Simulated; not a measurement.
# O8W2Co2, a composed functional +U: a self-consistent calculation at fixed positions

Program: an electronic-structure code (development build), plane waves with its own PAW datasets. The cell matches entry 8103677 of the Crystallography Open Database, at 1.017 times its volume per atom.

## Input

Lengths are in Å, energies in eV and positions fractional. Keys for the starting density, mixing and convergence are left out.

```yaml
crystal:
  lattice:
    - [4.695614, 0.0, 0.0]
    - [0.0, 5.718738, 0.0]
    - [0.0, 0.0, 4.978871]
  atoms:
    - { symbol: O, position: [0.254, 0.3757, 0.3939] }
    - { symbol: O, position: [0.746, 0.3757, 0.1061] }
    - { symbol: O, position: [0.746, 0.6243, 0.6061] }
    - { symbol: O, position: [0.254, 0.6243, 0.8939] }
    - { symbol: W, position: [0.0, 0.1773, 0.25] }
    - { symbol: W, position: [0.0, 0.8227, 0.75] }
    - { symbol: O, position: [0.2176, 0.108, 0.9321] }
    - { symbol: O, position: [0.7824, 0.108, 0.5679] }
    - { symbol: O, position: [0.7824, 0.892, 0.0679] }
    - { symbol: O, position: [0.2176, 0.892, 0.4321] }
    - { symbol: Co, position: [0.5, 0.6712, 0.25] }
    - { symbol: Co, position: [0.5, 0.3288, 0.75] }
kpoints:
  mp_grid: { grid: [4, 3, 4], shift: [0.5, 0.5, 0.0] }
magnetization:
  spin_polarized: false
scf:
  occupations: { method: gaussian, width: 0.2817 }
  lower_state_search: "off"
hamiltonian:
  pseudopotentials: { kind: paw }
  xc: { exchange: r2scan, correlation: pbesol }
  hubbard:
    projectors: all-electron-ortho-atomic
    sites: [{ species: Co, l: d, u_eff: 5.63 }]
basis:
  ecutwfc: 500
```

## Result

- Free energy: -35646.3013 eV per cell, -2970.5251 eV per atom (its zero depends on the PAW datasets)
- Energy extrapolated to zero smearing: -35646.1863 eV per cell
- Valence electrons: 110
- k-points at the start of the run: 16
- Spin: not polarised

Electrons near each atom are the smooth valence density's integral over a sphere (radii in Å: O 0.95, W 1.40, Co 1.39). The spheres may overlap, only waves up to 11 Å⁻¹ are summed, and the values aren't ionic charges.

| Atom | Electrons |
|---|---|
| O 1 | 5.81 |
| O 2 | 5.81 |
| O 3 | 5.81 |
| O 4 | 5.81 |
| W 5 | 13.50 |
| W 6 | 13.50 |
| O 7 | 5.83 |
| O 8 | 5.83 |
| O 9 | 5.83 |
| O 10 | 5.83 |
| Co 11 | 16.32 |
| Co 12 | 16.32 |

Eigenvalues of the Hubbard occupation matrices (for one spin):

- Co 11 3d: 0.12 0.55 1.00 1.00 1.00
- Co 12 3d: 0.12 0.55 1.00 1.00 1.00

Long-wave Fourier components of the smooth valence density, as its integral over the cell times exp(-iG·r), in electrons:

| h k l | d, Å | Re | Im |
|---|---|---|---|
| 0 1 0 | 5.719 | -3.10 | 0.00 |
| 1 0 0 | 4.696 | -5.16 | 0.00 |
| 0 1 1 | 3.755 | 4.85 | 0.00 |
| 0 1 -1 | 3.755 | -4.85 | 0.00 |
| 1 1 0 | 3.629 | 23.6 | 0.00 |
| 1 -1 0 | 3.629 | 23.6 | 0.00 |
| 1 1 1 | 2.933 | -32.9 | 0.00 |
| 1 1 -1 | 2.933 | 32.8 | 0.00 |
| 1 -1 1 | 2.933 | 32.9 | 0.00 |
| 1 -1 -1 | 2.933 | -32.8 | 0.00 |
| 0 2 0 | 2.859 | -17.8 | 0.00 |
| 0 0 2 | 2.489 | -19.7 | 0.00 |
| 0 2 1 | 2.480 | -11.8 | 0.00 |
| 0 2 -1 | 2.480 | 11.8 | 0.00 |

A later search on this cell and these settings reached a state 1.3 meV per atom lower, so the state above isn't the ground state.
